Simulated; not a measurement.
# PrCo2B2, r2SCAN: a self-consistent calculation at fixed positions

Program: an electronic-structure code (development build), plane waves with its own PAW datasets. The cell is a slab in vacuum. It was generated, and needn't be a real material.

## Input

Lengths are in Å, energies in eV and positions fractional. Keys for the starting density, mixing and convergence are left out.

```yaml
crystal:
  lattice:
    - [3.676239, 0.0, 0.0]
    - [1.778186, -5.360631, 0.0]
    - [0.0, 0.0, 10.340645]
  atoms:
    - { symbol: Pr, position: [0.93269, 0.107995, 0.163696] }
    - { symbol: Co, position: [0.660982, 0.682849, 0.246697] }
    - { symbol: Co, position: [0.220123, 0.538381, 0.080923] }
    - { symbol: B, position: [0.264208, 0.466056, 0.292863] }
    - { symbol: B, position: [0.628414, 0.790427, 0.027294] }
kpoints:
  mp_grid: { grid: [5, 4, 1], shift: [0.0, 0.5, 0.0] }
magnetization:
  spin_polarized: false
scf:
  occupations: { method: fermi_dirac }
  lower_state_search: standard
hamiltonian:
  pseudopotentials: { kind: paw }
  xc: r2scan
basis:
  ecutwfc: 500
```

## Result

- Free energy: -17516.8193 eV per cell, -3503.3639 eV per atom (its zero depends on the PAW datasets)
- Energy extrapolated to zero smearing: -17516.5911 eV per cell
- Valence electrons: 53
- k-points at the start of the run: 10
- Spin: not polarised

Electrons near each atom are the smooth valence density's integral over a sphere (radii in Å: Pr 1.40, Co 1.39, B 1.15). The spheres may overlap, only waves up to 11 Å⁻¹ are summed, and the values aren't ionic charges.

| Atom | Electrons |
|---|---|
| Pr 1 | 10.36 |
| Co 2 | 16.52 |
| Co 3 | 16.47 |
| B 4 | 2.38 |
| B 5 | 2.29 |

Long-wave Fourier components of the smooth valence density, as its integral over the cell times exp(-iG·r), in electrons:

| h k l | d, Å | Re | Im |
|---|---|---|---|
| 0 0 1 | 10.341 | 22.9 | -37.9 |
| 0 1 0 | 5.361 | -15.5 | 13.5 |
| 0 0 2 | 5.170 | -11.4 | -21.5 |
| 0 1 1 | 4.759 | 2.45 | 12.1 |
| 0 1 -1 | 4.759 | -18.5 | -6.48 |
| 0 1 2 | 3.721 | -1.82 | -1.12 |
| 0 1 -2 | 3.721 | -2.19 | -12.5 |
| 1 0 0 | 3.489 | 0.16 | 0.46 |
| 1 1 0 | 3.465 | -2.03 | 1.45 |
| 0 0 3 | 3.447 | -4.76 | -0.10 |
| 1 0 1 | 3.306 | 9.71 | -7.01 |
| 1 0 -1 | 3.306 | -1.82 | -9.46 |
| 1 1 1 | 3.286 | -2.24 | 11.6 |
| 1 1 -1 | 3.286 | 6.78 | 7.04 |

This state isn't known to be the ground state.
